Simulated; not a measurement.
# Yb2Br4, PBE: a self-consistent calculation at fixed positions

Program: an electronic-structure code (development build), plane waves with its own PAW datasets. The cell is strained, with displaced atoms. It was generated, and needn't be a real material.

## Input

Lengths are in Å, energies in eV and positions fractional. Keys for the starting density, mixing and convergence are left out.

```yaml
crystal:
  lattice:
    - [6.842397, 0.136646, -0.210069]
    - [0.142829, 6.598557, 0.095759]
    - [-0.138462, 0.060385, 4.23714]
  atoms:
    - { symbol: Yb, position: [0.017561, 0.990056, 0.017566] }
    - { symbol: Yb, position: [0.479493, 0.484228, 0.549202] }
    - { symbol: Br, position: [0.251179, 0.338698, 0.019117] }
    - { symbol: Br, position: [0.715783, 0.676455, 0.961789] }
    - { symbol: Br, position: [0.761698, 0.157683, 0.489425] }
    - { symbol: Br, position: [0.21427, 0.8211, 0.497965] }
kpoints:
  mp_grid: { grid: [3, 3, 4], shift: [0.0, 0.5, 0.0] }
magnetization:
  spin_polarized: false
scf:
  occupations: { method: fermi_dirac }
  lower_state_search: "off"
hamiltonian:
  pseudopotentials: { kind: paw }
  xc: pbe
basis:
  ecutwfc: 420
```

## Result

- Free energy: -38733.5717 eV per cell, -6455.5953 eV per atom (its zero depends on the PAW datasets)
- Energy extrapolated to zero smearing: -38733.5662 eV per cell
- Valence electrons: 76
- k-points at the start of the run: 19
- Spin: not polarised

Electrons near each atom are the smooth valence density's integral over a sphere (radii in Å: Yb 1.40, Br 1.40). The spheres may overlap, only waves up to 11 Å⁻¹ are summed, and the values aren't ionic charges.

| Atom | Electrons |
|---|---|
| Yb 1 | 22.14 |
| Yb 2 | 22.13 |
| Br 3 | 6.18 |
| Br 4 | 6.14 |
| Br 5 | 6.15 |
| Br 6 | 6.24 |

Long-wave Fourier components of the smooth valence density, as the integral over the cell of the density times exp(-iG·r), in electrons:

| h k l | d, Å | Re | Im |
|---|---|---|---|
| 1 0 0 | 6.827 | 0.49 | -5.11 |
| 0 1 0 | 6.592 | 0.09 | -0.12 |
| 1 1 0 | 4.848 | 40.8 | 4.44 |
| 1 -1 0 | 4.644 | 40.6 | -1.54 |
| 0 0 1 | 4.229 | 0.63 | 3.94 |
| 1 0 -1 | 3.704 | 34.1 | 7.77 |
| 0 1 1 | 3.611 | 27.0 | -5.17 |
| 0 1 -1 | 3.511 | 28.3 | 10.4 |
| 1 0 1 | 3.496 | 32.0 | -7.61 |
| 2 0 0 | 3.413 | 20.9 | -1.81 |
| 0 2 0 | 3.296 | 27.4 | 5.49 |
| 1 -1 -1 | 3.234 | 11.6 | -6.50 |
| 1 1 -1 | 3.224 | -9.73 | -8.35 |
| 1 1 1 | 3.151 | -10.2 | -2.89 |

This state isn't known to be the ground state.
